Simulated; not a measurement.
# TlTiF4, PBE with spin-orbit coupling: a self-consistent calculation at fixed positions

Program: an electronic-structure code (development build), plane waves with its own PAW datasets. The cell is a known structure type with other elements put in, at an estimated volume. It was generated, and needn't be a real material.

## Input

Lengths are in Å, energies in eV and positions fractional. Keys for the starting density, mixing and convergence are left out.

```yaml
crystal:
  lattice:
    - [3.678405, 0.0, 0.0]
    - [0.0, 3.678405, 0.0]
    - [0.0, 0.0, 6.46503]
  atoms:
    - { symbol: Tl, position: [0.5, 0.5, 0.5] }
    - { symbol: Ti, position: [0.0, 0.0, 0.0], spin: 1, spin_axis: [0.0, 0.0, 1.0] }
    - { symbol: F, position: [0.5, 0.0, 0.0] }
    - { symbol: F, position: [0.0, 0.5, 0.0] }
    - { symbol: F, position: [0.0, 0.0, 0.2737] }
    - { symbol: F, position: [0.0, 0.0, 0.7263] }
kpoints:
  mp_grid: { grid: [5, 5, 3], shift: [0.5, 0.5, 0.5] }
magnetization:
  noncollinear: true
  spin_orbit: true
scf:
  occupations: { method: fermi_dirac }
hamiltonian:
  pseudopotentials: { kind: paw_fr }
  xc: pbe
basis:
  ecutwfc: 420
```

## Result

- Free energy: -17217.6366 eV per cell, -2869.6061 eV per atom (its zero depends on the PAW datasets)
- Energy extrapolated to zero smearing: -17217.5838 eV per cell
- Valence electrons: 53
- k-points at the start of the run: 12
- Spin: spinor wavefunctions
- Total spin moment of the cell: about (0.0, 0.0, 0.3) μB

Electrons near each atom are the smooth valence density's integral over a sphere (radii in Å: Tl 1.40, Ti 1.40, F 0.96). The spheres may overlap, only waves up to 11 Å⁻¹ are summed, and the values aren't ionic charges. The spin moments are the program's own, under a smooth weight round each atom that overlaps its neighbours', so an atom can show some of a neighbour's spin and they needn't add up to the total.

| Atom | Electrons | Spin moment (x, y, z), μB |
|---|---|---|
| Tl 1 | 11.15 | 0.00, 0.00, 0.00 |
| Ti 2 | 13.39 | 0.00, 0.00, 0.20 |
| F 3 | 6.85 | 0.00, 0.00, 0.04 |
| F 4 | 6.85 | 0.00, 0.00, 0.04 |
| F 5 | 6.76 | 0.00, 0.00, 0.02 |
| F 6 | 6.76 | 0.00, 0.00, 0.02 |

Long-wave Fourier components of the smooth valence density, as its integral over the cell times exp(-iG·r), in electrons:

| h k l | d, Å | Re | Im |
|---|---|---|---|
| 0 0 1 | 6.465 | 10.6 | 0.00 |
| 0 1 0 | 3.678 | 12.0 | 0.00 |
| 1 0 0 | 3.678 | 12.0 | 0.00 |
| 0 0 2 | 3.232 | 15.6 | 0.00 |
| 0 1 1 | 3.197 | 13.2 | 0.00 |
| 0 1 -1 | 3.197 | 13.2 | 0.00 |
| 1 0 1 | 3.197 | 13.2 | 0.00 |
| 1 0 -1 | 3.197 | 13.2 | 0.00 |
| 1 1 0 | 2.601 | 12.2 | 0.00 |
| 1 -1 0 | 2.601 | 12.2 | 0.00 |
| 0 1 2 | 2.428 | -8.49 | 0.00 |
| 0 1 -2 | 2.428 | -8.49 | 0.00 |
| 1 0 2 | 2.428 | -8.49 | 0.00 |
| 1 0 -2 | 2.428 | -8.49 | 0.00 |

This state isn't known to be the ground state.
